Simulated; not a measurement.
# RbNbO3, HSE06: a self-consistent calculation at fixed positions

Program: an electronic-structure code (development build), plane waves with its own PAW datasets. The cell is a known structure type with other elements put in, at an estimated volume. It was generated, and needn't be a real material.

## Input

Lengths are in Å, energies in eV and positions fractional. Keys for the starting density, mixing and convergence are left out.

```yaml
crystal:
  lattice:
    - [4.19989, 0.0, 0.0]
    - [0.0, 4.140176, 0.0]
    - [-0.007363, 0.0, 4.169805]
  atoms:
    - { symbol: Rb, position: [0.9, 0.0, 0.8983], spin: 0.0 }
    - { symbol: Nb, position: [0.416, 0.5, 0.3803], spin: 1.0 }
    - { symbol: O, position: [0.3733, 0.0, 0.393], spin: 0.0 }
    - { symbol: O, position: [0.3821, 0.5, 0.896], spin: 0.0 }
    - { symbol: O, position: [0.8769, 0.5, 0.397], spin: 0.0 }
kpoints:
  mp_grid: { grid: [3, 3, 3], shift: [0, 0, 0] }
magnetization:
  spin_polarized: true
scf:
  occupations: { method: cold, width: 0.149 }
hamiltonian:
  pseudopotentials: { kind: paw }
  xc: hse06
basis:
  ecutwfc: 420
```

## Result

The hybrid ran on the mesh above. Its free energy and density were then corrected to a 4×4×4 mesh, by adding the change that a PBE run showed between the two meshes.

- Free energy: -9530.1800 eV per cell, -1906.0360 eV per atom (its zero depends on the PAW datasets)
- Valence electrons: 40
- k-points at the start of the run: 10
- Spin: collinear, with every site's spin moment under 0.01 μB

Electrons near each atom are the smooth valence density's integral over a sphere (radii in Å: Rb 1.40, Nb 1.40, O 0.95). The spheres may overlap, only waves up to 11 Å⁻¹ are summed, and the values aren't ionic charges.

| Atom | Electrons |
|---|---|
| Rb 1 | 7.54 |
| Nb 2 | 11.37 |
| O 3 | 5.71 |
| O 4 | 5.70 |
| O 5 | 5.71 |

Long-wave Fourier components of the smooth valence density, as the integral over the cell of the density times exp(-iG·r), in electrons:

| h k l | d, Å | Re | Im |
|---|---|---|---|
| 1 0 0 | 4.200 | -6.58 | -4.53 |
| 0 0 1 | 4.170 | -5.71 | -5.66 |
| 0 1 0 | 4.140 | -7.99 | 0.00 |
| 1 0 -1 | 2.962 | 5.88 | -1.95 |
| 1 0 1 | 2.957 | 2.08 | 5.64 |
| 1 1 0 | 2.948 | 5.81 | 2.26 |
| 1 -1 0 | 2.948 | 5.81 | 2.26 |
| 0 1 1 | 2.938 | 4.39 | 3.96 |
| 0 1 -1 | 2.938 | 4.39 | -3.96 |
| 1 1 -1 | 2.409 | 9.34 | 2.41 |
| 1 -1 -1 | 2.409 | 9.34 | 2.41 |
| 1 1 1 | 2.406 | 1.03 | 9.23 |
| 1 -1 1 | 2.406 | 1.03 | 9.23 |
| 2 0 0 | 2.100 | 2.89 | 15.2 |

This state isn't known to be the ground state.
